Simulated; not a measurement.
# PrO3Ba, LDA +U with spin-orbit coupling: a self-consistent calculation at fixed positions

Program: an electronic-structure code (development build), plane waves with its own PAW datasets. The cell is a known structure type with other elements put in, at an estimated volume. It was generated, and needn't be a real material.

## Input

Lengths are in Å, energies in eV and positions fractional. Keys for the starting density, mixing and convergence are left out.

```yaml
crystal:
  lattice:
    - [4.52779495, 0.0, 0.0]
    - [0.0, 4.52779495, 0.0]
    - [0.0, 0.0, 4.52779495]
  atoms:
    - { symbol: Pr, position: [0.0, 0.0, 0.0] }
    - { symbol: O, position: [0.5, 0.0, 0.0] }
    - { symbol: O, position: [0.0, 0.5, 0.0] }
    - { symbol: O, position: [0.0, 0.0, 0.5] }
    - { symbol: Ba, position: [0.5, 0.5, 0.5] }
kpoints:
  mp_grid: { grid: [4, 4, 4], shift: [0.5, 0.5, 0.5] }
magnetization:
  noncollinear: true
  spin_orbit: true
scf:
  occupations: { method: fermi_dirac, width: 0.0222 }
hamiltonian:
  pseudopotentials: { kind: paw_fr }
  xc: lda
  hubbard:
    projectors: all-electron-ortho-atomic
    sites: [{ species: Pr, l: f, u_eff: 5.99 }]
basis:
  ecutwfc: 420
```

## Result

- Free energy: -14212.0851 eV per cell, -2842.4170 eV per atom (its zero depends on the PAW datasets)
- Energy extrapolated to zero smearing: -14212.0850 eV per cell
- Valence electrons: 41
- k-points at the start of the run: 32 (the crystal's symmetry wasn't imposed)
- Spin: spinor wavefunctions, with every site's spin moment under 0.01 μB

Electrons near each atom are the smooth valence density's integral over a sphere (radii in Å: Pr 1.40, O 0.95, Ba 1.40). The spheres may overlap, only waves up to 11 Å⁻¹ are summed, and the values aren't ionic charges.

| Atom | Electrons |
|---|---|
| Pr 1 | 10.58 |
| O 2 | 5.58 |
| O 3 | 5.58 |
| O 4 | 5.58 |
| Ba 5 | 7.27 |

Eigenvalues of the Hubbard occupation matrices (spin and orbital together):

- Pr 1 4f: 0.00 0.00 0.02 0.02 0.02 0.02 0.03 0.03 0.06 0.06 0.07 0.07 0.80 0.80

Long-wave Fourier components of the smooth valence density, as its integral over the cell times exp(-iG·r), in electrons:

| h k l | d, Å | Re | Im |
|---|---|---|---|
| 0 0 1 | 4.528 | 8.09 | 0.00 |
| 0 1 0 | 4.528 | 8.09 | 0.00 |
| 1 0 0 | 4.528 | 8.09 | 0.00 |
| 0 1 1 | 3.202 | 5.12 | 0.00 |
| 0 1 -1 | 3.202 | 5.12 | 0.00 |
| 1 0 1 | 3.202 | 5.12 | 0.00 |
| 1 0 -1 | 3.202 | 5.12 | 0.00 |
| 1 1 0 | 3.202 | 5.12 | 0.00 |
| 1 -1 0 | 3.202 | 5.12 | 0.00 |
| 1 1 1 | 2.614 | -10.3 | 0.00 |
| 1 1 -1 | 2.614 | -10.3 | 0.00 |
| 1 -1 1 | 2.614 | -10.3 | 0.00 |
| 1 -1 -1 | 2.614 | -10.3 | 0.00 |
| 0 0 2 | 2.264 | 15.5 | 0.00 |

A later search on this cell and these settings reached a state 173 meV per atom lower, so the state above isn't the ground state. An open f shell has many self-consistent states, and a run often ends in a higher one.
